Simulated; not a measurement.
# Sr2B4Ir3, PBE: a self-consistent calculation at fixed positions

Program: an electronic-structure code (development build), plane waves with its own PAW datasets. The cell is a crystal's, with a point defect. It was generated, and needn't be a real material.

## Input

Lengths are in Å, energies in eV and positions fractional. Keys for the starting density, mixing and convergence are left out.

```yaml
crystal:
  lattice:
    - [-0.00472, 4.762681, 3.03981]
    - [-0.003034, -4.776203, 3.060909]
    - [5.369025, 0.0058, -3.057257]
  atoms:
    - { symbol: Sr, position: [0.987992, 0.982238, 0.995229] }
    - { symbol: Sr, position: [0.747142, 0.184904, 0.476638] }
    - { symbol: B, position: [0.274847, 0.622211, 0.961253] }
    - { symbol: B, position: [0.670897, 0.351576, 0.986744] }
    - { symbol: B, position: [0.42781, 0.579611, 0.525714] }
    - { symbol: B, position: [0.113181, 0.962319, 0.533391] }
    - { symbol: Ir, position: [0.363042, 0.374868, 0.743211] }
    - { symbol: Ir, position: [0.398966, 0.926274, 0.811036] }
    - { symbol: Ir, position: [0.108001, 0.5843, 0.188743] }
kpoints:
  mp_grid: { grid: [4, 4, 4], shift: [0.0, 0.0, 0.5] }
magnetization:
  spin_polarized: false
scf:
  occupations: { method: fermi_dirac }
  lower_state_search: "off"
hamiltonian:
  pseudopotentials: { kind: paw }
  xc: pbe
basis:
  ecutwfc: 420
```

## Result

- Free energy: -43519.0139 eV per cell, -4835.4460 eV per atom (its zero depends on the PAW datasets)
- Energy extrapolated to zero smearing: -43518.9593 eV per cell
- Valence electrons: 83
- k-points at the start of the run: 32
- Spin: not polarised

Electrons near each atom are the smooth valence density's integral over a sphere (radii in Å: Sr 1.40, B 1.15, Ir 1.40). The spheres may overlap, only waves up to 11 Å⁻¹ are summed, and the values aren't ionic charges.

| Atom | Electrons |
|---|---|
| Sr 1 | 8.16 |
| Sr 2 | 8.06 |
| B 3 | 3.39 |
| B 4 | 3.21 |
| B 5 | 2.71 |
| B 6 | 2.92 |
| Ir 7 | 16.65 |
| Ir 8 | 16.32 |
| Ir 9 | 16.27 |

Long-wave Fourier components of the smooth valence density, as its integral over the cell times exp(-iG·r), in electrons:

| h k l | d, Å | Re | Im |
|---|---|---|---|
| 0 0 1 | 5.365 | 10.3 | 14.9 |
| 1 -1 0 | 4.769 | -12.4 | 2.92 |
| 0 1 -1 | 4.646 | -7.19 | -1.55 |
| 0 1 0 | 4.639 | -2.20 | -0.87 |
| 1 0 -1 | 4.632 | -5.27 | 18.5 |
| 1 0 0 | 4.623 | -4.00 | -21.8 |
| 1 -1 -1 | 3.565 | -4.91 | -15.1 |
| 1 -1 1 | 3.564 | 0.53 | 9.82 |
| 1 1 -1 | 3.050 | -9.93 | 1.40 |
| 0 1 -2 | 2.940 | 10.3 | -15.3 |
| 1 0 -2 | 2.937 | 12.4 | 29.4 |
| 0 1 1 | 2.935 | 7.81 | 16.0 |
| 1 0 1 | 2.931 | 12.3 | -27.4 |
| 1 -2 1 | 2.732 | 3.87 | -15.2 |

This state isn't known to be the ground state.
